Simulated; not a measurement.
# PbCdLi2PtSnHf, a composed functional: a self-consistent calculation at fixed positions

Program: an electronic-structure code (development build), plane waves with its own PAW datasets. The cell is a stack of two films. It was generated, and needn't be a real material.

## Input

Lengths are in Å, energies in eV and positions fractional. Keys for the starting density, mixing and convergence are left out.

```yaml
crystal:
  lattice:
    - [4.581528, 0.042115, 0.043252]
    - [2.254292, -3.997028, 0.031715]
    - [0.076052, -0.020484, 8.120829]
  atoms:
    - { symbol: Pb, position: [0.105656, 0.351031, 0.444837] }
    - { symbol: Cd, position: [0.813692, 0.988974, 0.179898] }
    - { symbol: Li, position: [0.13312, 0.321444, 0.064595] }
    - { symbol: Li, position: [0.472409, 0.651918, 0.324792] }
    - { symbol: Pt, position: [0.380448, 0.974448, 0.836503] }
    - { symbol: Sn, position: [0.695585, 0.356101, 0.604178] }
    - { symbol: Hf, position: [0.079991, 0.624141, 0.750211] }
kpoints:
  mp_grid: { grid: [5, 5, 3], shift: [0.0, 0.5, 0.0] }
magnetization:
  spin_polarized: false
scf:
  occupations: { method: gaussian, width: 0.0166 }
  lower_state_search: "off"
hamiltonian:
  pseudopotentials: { kind: paw }
  xc: { exchange: r2scan, correlation: pbesol }
basis:
  ecutwfc: 500
```

## Result

- Free energy: -54963.7618 eV per cell, -7851.9660 eV per atom (its zero depends on the PAW datasets)
- Energy extrapolated to zero smearing: -54963.7615 eV per cell
- Valence electrons: 98
- k-points at the start of the run: 38
- Spin: not polarised

Electrons near each atom are the smooth valence density's integral over a sphere (radii in Å: Pb 1.40, Cd 1.40, Li 1.40, Pt 1.40, Sn 1.40, Hf 1.40). The spheres may overlap, only waves up to 11 Å⁻¹ are summed, and the values aren't ionic charges.

| Atom | Electrons |
|---|---|
| Pb 1 | 12.53 |
| Cd 2 | 18.68 |
| Li 3 | 2.90 |
| Li 4 | 2.79 |
| Pt 5 | 17.05 |
| Sn 6 | 12.80 |
| Hf 7 | 24.06 |

Long-wave Fourier components of the smooth valence density, as its integral over the cell times exp(-iG·r), in electrons:

| h k l | d, Å | Re | Im |
|---|---|---|---|
| 0 0 1 | 8.120 | -4.10 | 21.7 |
| 0 0 2 | 4.060 | -26.5 | -3.52 |
| 0 1 0 | 4.018 | 0.58 | 1.59 |
| 1 0 0 | 4.011 | 17.5 | -2.95 |
| 1 1 0 | 3.948 | -9.10 | 15.7 |
| 1 0 1 | 3.616 | 16.8 | -1.13 |
| 0 1 1 | 3.608 | 10.7 | -5.34 |
| 0 1 -1 | 3.593 | 33.6 | 28.5 |
| 1 1 1 | 3.577 | -0.96 | -3.06 |
| 1 0 -1 | 3.576 | -25.2 | -2.33 |
| 1 1 -1 | 3.525 | -5.72 | 14.1 |
| 1 0 2 | 2.873 | 15.9 | -5.20 |
| 0 1 2 | 2.863 | -10.8 | -20.3 |
| 1 1 2 | 2.857 | 16.1 | -40.0 |

This state isn't known to be the ground state.
